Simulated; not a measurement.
# B2Co2Sm, PBE: a self-consistent calculation at fixed positions

Program: an electronic-structure code (development build), plane waves with its own PAW datasets. The cell is strained, with displaced atoms. It was generated, and needn't be a real material.

## Input

Lengths are in Å, energies in eV and positions fractional. Keys for the starting density, mixing and convergence are left out.

```yaml
crystal:
  lattice:
    - [-0.004006, 3.675085, -0.053566]
    - [3.646379, -0.004006, 0.037452]
    - [1.770281, 1.908349, -5.078521]
  atoms:
    - { symbol: B, position: [0.326251, 0.391464, 0.25217] }
    - { symbol: B, position: [0.630825, 0.622552, 0.748816] }
    - { symbol: Co, position: [0.744804, 0.256694, 0.518155], spin: 3.0 }
    - { symbol: Co, position: [0.246326, 0.753734, 0.489368], spin: 3.0 }
    - { symbol: Sm, position: [0.991625, 0.026108, 0.981537], spin: 5.0 }
kpoints:
  mp_grid: { grid: [5, 5, 4], shift: [0.0, 0.0, 0.0] }
magnetization:
  spin_polarized: true
scf:
  occupations: { method: fermi_dirac, width: 0.0162 }
hamiltonian:
  pseudopotentials: { kind: paw }
  xc: pbe
basis:
  ecutwfc: 420
```

## Result

- Free energy: -18809.2349 eV per cell, -3761.8470 eV per atom (its zero depends on the PAW datasets)
- Energy extrapolated to zero smearing: -18809.2311 eV per cell
- Valence electrons: 56
- k-points at the start of the run: 51
- Spin: collinear
- Total spin moment of the cell: about 5.1 μB

Electrons near each atom are the smooth valence density's integral over a sphere (radii in Å: B 1.15, Co 1.39, Sm 1.40). The spheres may overlap, only waves up to 11 Å⁻¹ are summed, and the values aren't ionic charges. The spin moments are the program's own, from other spheres that don't overlap.

| Atom | Electrons | Spin moment, μB |
|---|---|---|
| B 1 | 2.59 | 0.01 |
| B 2 | 2.65 | 0.01 |
| Co 3 | 16.94 | -0.27 |
| Co 4 | 16.89 | -0.30 |
| Sm 5 | 13.79 | 5.34 |

Long-wave Fourier components of the smooth valence density, as its integral over the cell times exp(-iG·r), in electrons:

| h k l | d, Å | Re | Im |
|---|---|---|---|
| 0 0 1 | 5.068 | -17.8 | 2.17 |
| 1 0 1 | 3.486 | 4.74 | 1.29 |
| 0 1 0 | 3.453 | 7.01 | -1.50 |
| 1 0 0 | 3.422 | 7.79 | 0.27 |
| 0 1 1 | 3.409 | 10.3 | -0.53 |
| 1 -1 0 | 2.590 | -13.9 | 0.56 |
| 1 1 1 | 2.586 | -13.6 | 0.88 |
| 0 0 2 | 2.534 | 27.4 | 0.61 |
| 1 0 2 | 2.523 | 12.0 | 2.07 |
| 0 1 -1 | 2.504 | 6.28 | -1.99 |
| 0 1 2 | 2.454 | 4.06 | 0.73 |
| 1 0 -1 | 2.452 | 10.5 | -0.11 |
| 1 -1 1 | 2.340 | 28.0 | 2.98 |
| 1 1 2 | 2.309 | 27.4 | -0.32 |

This state isn't known to be the ground state. An open f shell has many self-consistent states, and a run often ends in a higher one.
